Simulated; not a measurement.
# Ca2Au2Bi2, r2SCAN: a self-consistent calculation at fixed positions

Program: an electronic-structure code (development build), plane waves with its own PAW datasets. The cell is strained, with displaced atoms. It was generated, and needn't be a real material.

## Input

Lengths are in Å, energies in eV and positions fractional. Keys for the starting density, mixing and convergence are left out.

```yaml
crystal:
  lattice:
    - [-6.884254, 3.538082, 3.530559]
    - [3.425468, 0.041585, 3.455655]
    - [3.411175, 3.420301, 0.055877]
  atoms:
    - { symbol: Ca, position: [0.988082, 0.005606, 0.9624] }
    - { symbol: Ca, position: [0.508225, 0.473451, 0.50123] }
    - { symbol: Au, position: [0.133375, 0.348377, 0.438562] }
    - { symbol: Au, position: [0.626563, 0.888596, 0.889413] }
    - { symbol: Bi, position: [0.268616, 0.805911, 0.741372] }
    - { symbol: Bi, position: [0.751987, 0.226647, 0.280102] }
kpoints:
  mp_grid: { grid: [3, 4, 5], shift: [0.0, 0.0, 0.5] }
magnetization:
  spin_polarized: false
scf:
  occupations: { method: fermi_dirac }
  lower_state_search: "off"
hamiltonian:
  pseudopotentials: { kind: paw }
  xc: r2scan
basis:
  ecutwfc: 500
```

## Result

- Free energy: -54796.5324 eV per cell, -9132.7554 eV per atom (its zero depends on the PAW datasets)
- Energy extrapolated to zero smearing: -54796.5200 eV per cell
- Valence electrons: 88
- k-points at the start of the run: 31
- Spin: not polarised

Electrons near each atom are the smooth valence density's integral over a sphere (radii in Å: Ca 1.40, Au 1.40, Bi 1.40). The spheres may overlap, only waves up to 11 Å⁻¹ are summed, and the values aren't ionic charges.

| Atom | Electrons |
|---|---|
| Ca 1 | 8.50 |
| Ca 2 | 8.50 |
| Au 3 | 17.95 |
| Au 4 | 17.98 |
| Bi 5 | 12.94 |
| Bi 6 | 12.93 |

Long-wave Fourier components of the smooth valence density, as the integral over the cell of the density times exp(-iG·r), in electrons:

| h k l | d, Å | Re | Im |
|---|---|---|---|
| 1 0 0 | 8.081 | -1.98 | 0.68 |
| 1 -1 -1 | 4.139 | -1.29 | 0.29 |
| 0 1 0 | 4.128 | 7.93 | -4.44 |
| 0 0 1 | 4.097 | -5.02 | 5.68 |
| 2 0 0 | 4.040 | -8.47 | -25.9 |
| 0 1 1 | 4.003 | -0.66 | 34.1 |
| 1 -1 0 | 3.940 | -4.44 | 26.7 |
| 1 0 -1 | 3.918 | -12.4 | 26.1 |
| 1 1 0 | 3.459 | 3.42 | -2.18 |
| 1 0 1 | 3.438 | 5.20 | 6.20 |
| 2 -1 -1 | 3.430 | 4.35 | -4.94 |
| 1 1 1 | 3.210 | 3.35 | -0.78 |
| 2 -1 0 | 3.150 | 0.35 | -0.46 |
| 2 0 -1 | 3.141 | 1.36 | 1.33 |

This state isn't known to be the ground state.
